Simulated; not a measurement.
# MnV2O5, PBE: a self-consistent calculation at fixed positions

Program: an electronic-structure code (development build), plane waves with its own PAW datasets. The cell is a crystal's, with a point defect. It was generated, and needn't be a real material.

## Input

Lengths are in Å, energies in eV and positions fractional. Keys for the starting density, mixing and convergence are left out.

```yaml
crystal:
  lattice:
    - [-0.065915, 3.621845, 0.025459]
    - [4.614719, -1.897525, -0.006902]
    - [2.560352, -0.093496, -6.218148]
  atoms:
    - { symbol: Mn, position: [0.005476, 0.997637, 0.999237], spin: 4.5, spin_axis: [1.0, 0.0, 0.0] }
    - { symbol: V, position: [0.817961, 0.620847, 0.636898], spin: 2, spin_axis: [-0.5, 0.86602, 0.0] }
    - { symbol: V, position: [0.185042, 0.372186, 0.35549], spin: 2, spin_axis: [-0.49999, -0.86603, 0.0] }
    - { symbol: O, position: [0.640331, 0.315113, 0.875793] }
    - { symbol: O, position: [0.329897, 0.683689, 0.108114] }
    - { symbol: O, position: [0.960667, 0.943858, 0.694541] }
    - { symbol: O, position: [0.693607, 0.394513, 0.456843] }
    - { symbol: O, position: [0.307397, 0.603109, 0.573104] }
kpoints:
  mp_grid: { grid: [6, 4, 3], shift: [0.0, 0.5, 0.5] }
magnetization:
  noncollinear: true
  spin_orbit: false
scf:
  occupations: { method: fermi_dirac }
hamiltonian:
  pseudopotentials: { kind: paw }
  xc: pbe
basis:
  ecutwfc: 420
```

## Result

- Free energy: -12562.9476 eV per cell, -1570.3685 eV per atom (its zero depends on the PAW datasets)
- Energy extrapolated to zero smearing: -12562.9260 eV per cell
- Valence electrons: 71
- k-points at the start of the run: 36
- Spin: spinor wavefunctions
- Total spin moment of the cell: about (3.0, 0.4, 0.0) μB

Electrons near each atom are the smooth valence density's integral over a sphere (radii in Å: Mn 1.40, V 1.40, O 0.95). The spheres may overlap, only waves up to 11 Å⁻¹ are summed, and the values aren't ionic charges. The spin moments are the program's own, under a smooth weight round each atom that overlaps its neighbours', so an atom can show some of a neighbour's spin and they needn't add up to the total.

| Atom | Electrons | Spin moment (x, y, z), μB |
|---|---|---|
| Mn 1 | 13.83 | 4.03, 0.58, 0.00 |
| V 2 | 14.63 | 0.02, 0.00, 0.00 |
| V 3 | 12.97 | -1.23, -0.18, 0.00 |
| O 4 | 5.70 | 0.11, 0.02, 0.00 |
| O 5 | 5.67 | 0.08, 0.01, 0.00 |
| O 6 | 5.73 | 0.10, 0.01, 0.00 |
| O 7 | 5.77 | -0.09, -0.01, 0.00 |
| O 8 | 5.75 | -0.03, 0.00, 0.00 |

Long-wave Fourier components of the smooth valence density, as its integral over the cell times exp(-iG·r), in electrons:

| h k l | d, Å | Re | Im |
|---|---|---|---|
| 0 0 1 | 6.221 | -5.01 | 6.47 |
| 0 1 1 | 4.353 | 15.6 | 3.97 |
| 0 1 0 | 4.238 | -9.68 | 1.60 |
| 1 -1 0 | 3.364 | 14.0 | -1.62 |
| 1 0 0 | 3.295 | 13.7 | 0.18 |
| 1 -1 -1 | 3.186 | -10.8 | -3.74 |
| 0 1 2 | 3.139 | 28.4 | -1.74 |
| 0 0 2 | 3.111 | 11.3 | -4.08 |
| 1 0 1 | 3.088 | -10.9 | 1.37 |
| 0 1 -1 | 3.011 | 27.0 | -3.18 |
| 1 -1 1 | 2.775 | 17.4 | 3.81 |
| 1 0 -1 | 2.762 | 17.5 | -4.70 |
| 1 -1 -2 | 2.497 | 4.90 | 0.16 |
| 1 0 2 | 2.431 | 4.94 | -2.85 |

This state isn't known to be the ground state.
